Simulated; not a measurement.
# Cr4B4, a composed functional +U: a self-consistent calculation at fixed positions

Program: an electronic-structure code (development build), plane waves with its own PAW datasets. The cell is strained, with displaced atoms. It was generated, and needn't be a real material.

## Input

Lengths are in Å, energies in eV and positions fractional. Keys for the starting density, mixing and convergence are left out.

```yaml
crystal:
  lattice:
    - [2.97586, -0.0219, 0.023989]
    - [1.493222, -3.995287, -2.963702]
    - [-1.540601, 3.939297, -2.912661]
  atoms:
    - { symbol: Cr, position: [0.164842, 0.715796, 0.9971] }
    - { symbol: Cr, position: [0.134586, 0.242242, 0.522588] }
    - { symbol: Cr, position: [0.833979, 0.762523, 0.477299] }
    - { symbol: Cr, position: [0.8737, 0.259657, 0.983513] }
    - { symbol: B, position: [0.456318, 0.418681, 0.307154] }
    - { symbol: B, position: [0.426386, 0.957797, 0.81159] }
    - { symbol: B, position: [0.546455, 0.041537, 0.172655] }
    - { symbol: B, position: [0.570995, 0.562452, 0.689706] }
kpoints:
  mp_grid: { grid: [6, 4, 4], shift: [0.0, 0.0, 0.0] }
magnetization:
  spin_polarized: false
scf:
  occupations: { method: fermi_dirac }
  lower_state_search: "off"
hamiltonian:
  pseudopotentials: { kind: paw }
  xc: { exchange: slater, correlation: lyp }
  hubbard:
    projectors: all-electron-ortho-atomic
    sites: [{ species: Cr, l: d, u_eff: 3.17 }]
basis:
  ecutwfc: 420
```

## Result

- Free energy: -13765.2494 eV per cell, -1720.6562 eV per atom (its zero depends on the PAW datasets)
- Energy extrapolated to zero smearing: -13765.1629 eV per cell
- Valence electrons: 68
- k-points at the start of the run: 52
- Spin: not polarised

Electrons near each atom are the smooth valence density's integral over a sphere (radii in Å: Cr 1.40, B 1.15). The spheres may overlap, only waves up to 11 Å⁻¹ are summed, and the values aren't ionic charges.

| Atom | Electrons |
|---|---|
| Cr 1 | 14.19 |
| Cr 2 | 14.17 |
| Cr 3 | 14.06 |
| Cr 4 | 14.27 |
| B 5 | 3.42 |
| B 6 | 3.44 |
| B 7 | 3.43 |
| B 8 | 3.44 |

Eigenvalues of the Hubbard occupation matrices (for one spin):

- Cr 1 3d: 0.39 0.44 0.56 0.57 0.63
- Cr 2 3d: 0.40 0.45 0.54 0.59 0.60
- Cr 3 3d: 0.39 0.44 0.56 0.58 0.62
- Cr 4 3d: 0.38 0.43 0.56 0.60 0.63

Long-wave Fourier components of the smooth valence density, as its integral over the cell times exp(-iG·r), in electrons:

| h k l | d, Å | Re | Im |
|---|---|---|---|
| 0 1 0 | 4.761 | -1.43 | -0.50 |
| 0 0 1 | 4.674 | 0.44 | 1.50 |
| 0 1 -1 | 3.955 | -3.12 | 0.03 |
| 0 1 1 | 2.938 | -0.03 | -0.26 |
| 1 1 -1 | 2.799 | 19.5 | -0.25 |
| 1 0 0 | 2.771 | 16.5 | -0.29 |
| 1 0 -1 | 2.672 | -1.18 | -3.45 |
| 1 1 0 | 2.637 | -1.43 | -1.88 |
| 0 2 -1 | 2.423 | 0.01 | -2.19 |
| 0 1 -2 | 2.389 | 1.83 | 0.17 |
| 0 2 0 | 2.380 | -27.7 | -1.71 |
| 0 0 2 | 2.337 | 27.6 | 1.74 |
| 1 1 -2 | 2.219 | 1.07 | -2.29 |
| 1 2 -1 | 2.217 | -0.69 | 1.09 |

This state isn't known to be the ground state.
